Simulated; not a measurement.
# N3OCH7, PBEsol: a self-consistent calculation at fixed positions

Program: an electronic-structure code (development build), plane waves with its own PAW datasets. The system is an isolated atom, molecule or cluster in a periodic box.

## Input

Lengths are in Å, energies in eV and positions fractional. Keys for the starting density, mixing and convergence are left out.

```yaml
crystal:
  lattice:
    - [11.542087, 0.0, 0.0]
    - [0.0, 12.95383, 0.0]
    - [0.0, 0.0, 10.020651]
  atoms:
    - { symbol: "N", position: [0.414937942, 0.533463805, 0.472107434] }
    - { symbol: O, position: [0.49194399, 0.49549489, 0.562791695] }
    - { symbol: "N", position: [0.500851853, 0.388719103, 0.512779195] }
    - { symbol: C, position: [0.436729451, 0.647020309, 0.510929172] }
    - { symbol: "N", position: [0.556669433, 0.37451032, 0.405770721] }
    - { symbol: H, position: [0.339450628, 0.517455279, 0.506648405] }
    - { symbol: H, position: [0.409317033, 0.37117979, 0.503426089] }
    - { symbol: H, position: [0.410342973, 0.661403891, 0.609010577] }
    - { symbol: H, position: [0.510022093, 0.670412037, 0.474488418] }
    - { symbol: H, position: [0.373561524, 0.697543625, 0.445045645] }
    - { symbol: H, position: [0.573035498, 0.302456375, 0.390989423] }
    - { symbol: H, position: [0.660549372, 0.399088232, 0.454226198] }
kpoints:
  mp_grid: { grid: [1, 1, 1], shift: [0.0, 0.0, 0.0] }
magnetization:
  spin_polarized: false
scf:
  occupations: { method: gaussian, width: 0.0143 }
  lower_state_search: "off"
hamiltonian:
  pseudopotentials: { kind: paw }
  xc: pbesol
basis:
  ecutwfc: 420
```

## Result

- Free energy: -2046.3701 eV per cell, -170.5308 eV per atom (its zero depends on the PAW datasets)
- Energy extrapolated to zero smearing: -2046.3701 eV per cell
- Valence electrons: 32
- k-points at the start of the run: 1
- Spin: not polarised

Electrons near each atom are the smooth valence density's integral over a sphere (radii in Å: N 1.02, O 0.95, C 1.06, H 0.66). The spheres may overlap, only waves up to 11 Å⁻¹ are summed, and the values aren't ionic charges.

| Atom | Electrons |
|---|---|
| N 1 | 5.60 |
| O 2 | 5.92 |
| N 3 | 5.75 |
| C 4 | 4.68 |
| N 5 | 5.64 |
| H 6 | 1.10 |
| H 7 | 0.86 |
| H 8 | 0.93 |
| H 9 | 1.04 |
| H 10 | 0.77 |
| H 11 | 1.06 |
| H 12 | 0.59 |

Long-wave Fourier components of the smooth valence density, as its integral over the cell times exp(-iG·r), in electrons:

| h k l | d, Å | Re | Im |
|---|---|---|---|
| 0 1 0 | 12.954 | -24.3 | -2.13 |
| 1 0 0 | 11.542 | -28.3 | -3.70 |
| 0 0 1 | 10.021 | -28.7 | -1.32 |
| 1 1 0 | 8.617 | 26.0 | 5.35 |
| 1 -1 0 | 8.617 | 17.2 | 0.81 |
| 0 1 1 | 7.926 | 19.6 | 1.80 |
| 0 1 -1 | 7.926 | 24.2 | 1.13 |
| 1 0 1 | 7.567 | 26.6 | 4.58 |
| 1 0 -1 | 7.567 | 24.1 | 2.90 |
| 1 1 1 | 6.534 | -22.0 | -5.66 |
| 1 1 -1 | 6.534 | -24.5 | -3.77 |
| 1 -1 1 | 6.534 | -18.3 | -0.51 |
| 1 -1 -1 | 6.534 | -12.9 | -2.38 |
| 0 2 0 | 6.477 | 8.52 | 4.09 |

This state isn't known to be the ground state.
